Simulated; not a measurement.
# Y4S8Ga, r2SCAN: a self-consistent calculation at fixed positions

Program: an electronic-structure code (development build), plane waves with its own PAW datasets. The cell is a known structure type with other elements put in, at an estimated volume. It was generated, and needn't be a real material.

## Input

Lengths are in Å, energies in eV and positions fractional. Keys for the starting density, mixing and convergence are left out.

```yaml
crystal:
  lattice:
    - [0.0, 5.237457, 5.237457]
    - [5.237457, 0.0, 5.237457]
    - [5.237457, 5.237457, 0.0]
  atoms:
    - { symbol: "Y", position: [0.3969, 0.3969, 0.3969] }
    - { symbol: "Y", position: [0.8093, 0.3969, 0.3969] }
    - { symbol: "Y", position: [0.3969, 0.3969, 0.8093] }
    - { symbol: "Y", position: [0.3969, 0.8093, 0.3969] }
    - { symbol: S, position: [0.6357, 0.6357, 0.6357] }
    - { symbol: S, position: [0.0929, 0.6357, 0.6357] }
    - { symbol: S, position: [0.6357, 0.6357, 0.0929] }
    - { symbol: S, position: [0.6357, 0.0929, 0.6357] }
    - { symbol: S, position: [0.1344, 0.1344, 0.1344] }
    - { symbol: S, position: [0.5968, 0.1344, 0.1344] }
    - { symbol: S, position: [0.1344, 0.1344, 0.5968] }
    - { symbol: S, position: [0.1344, 0.5968, 0.1344] }
    - { symbol: Ga, position: [0.0, 0.0, 0.0] }
kpoints:
  mp_grid: { grid: [3, 3, 3], shift: [0.0, 0.0, 0.0] }
magnetization:
  spin_polarized: false
scf:
  occupations: { method: fermi_dirac }
  lower_state_search: "off"
hamiltonian:
  pseudopotentials: { kind: paw }
  xc: r2scan
basis:
  ecutwfc: 500
```

## Result

- Free energy: -26493.3386 eV per cell, -2037.9491 eV per atom (its zero depends on the PAW datasets)
- Energy extrapolated to zero smearing: -26493.2310 eV per cell
- Valence electrons: 105
- k-points at the start of the run: 4
- Spin: not polarised

Electrons near each atom are the smooth valence density's integral over a sphere (radii in Å: Y 1.40, S 1.32, Ga 1.40). The spheres may overlap, only waves up to 11 Å⁻¹ are summed, and the values aren't ionic charges.

| Atom | Electrons |
|---|---|
| Y 1 | 9.13 |
| Y 2 | 9.13 |
| Y 3 | 9.13 |
| Y 4 | 9.13 |
| S 5 | 5.46 |
| S 6 | 5.46 |
| S 7 | 5.46 |
| S 8 | 5.46 |
| S 9 | 5.36 |
| S 10 | 5.36 |
| S 11 | 5.36 |
| S 12 | 5.36 |
| Ga 13 | 11.81 |

Long-wave Fourier components of the smooth valence density, as its integral over the cell times exp(-iG·r), in electrons:

| h k l | d, Å | Re | Im |
|---|---|---|---|
| 1 1 1 | 6.048 | -6.12 | 7.42 |
| 0 0 1 | 6.048 | -6.12 | -7.42 |
| 0 1 0 | 6.048 | -6.12 | -7.42 |
| 1 0 0 | 6.048 | -6.12 | -7.42 |
| 0 1 1 | 5.237 | 15.4 | 0.00 |
| 1 0 1 | 5.237 | 15.4 | 0.00 |
| 1 1 0 | 5.237 | 15.4 | 0.00 |
| 1 1 2 | 3.703 | 12.1 | 0.00 |
| 1 2 1 | 3.703 | 12.1 | 0.00 |
| 1 -1 0 | 3.703 | 12.1 | 0.00 |
| 2 1 1 | 3.703 | 12.1 | 0.00 |
| 0 1 -1 | 3.703 | 12.1 | 0.00 |
| 1 0 -1 | 3.703 | 12.1 | 0.00 |
| 2 2 1 | 3.158 | 14.3 | 7.49 |

This state isn't known to be the ground state.
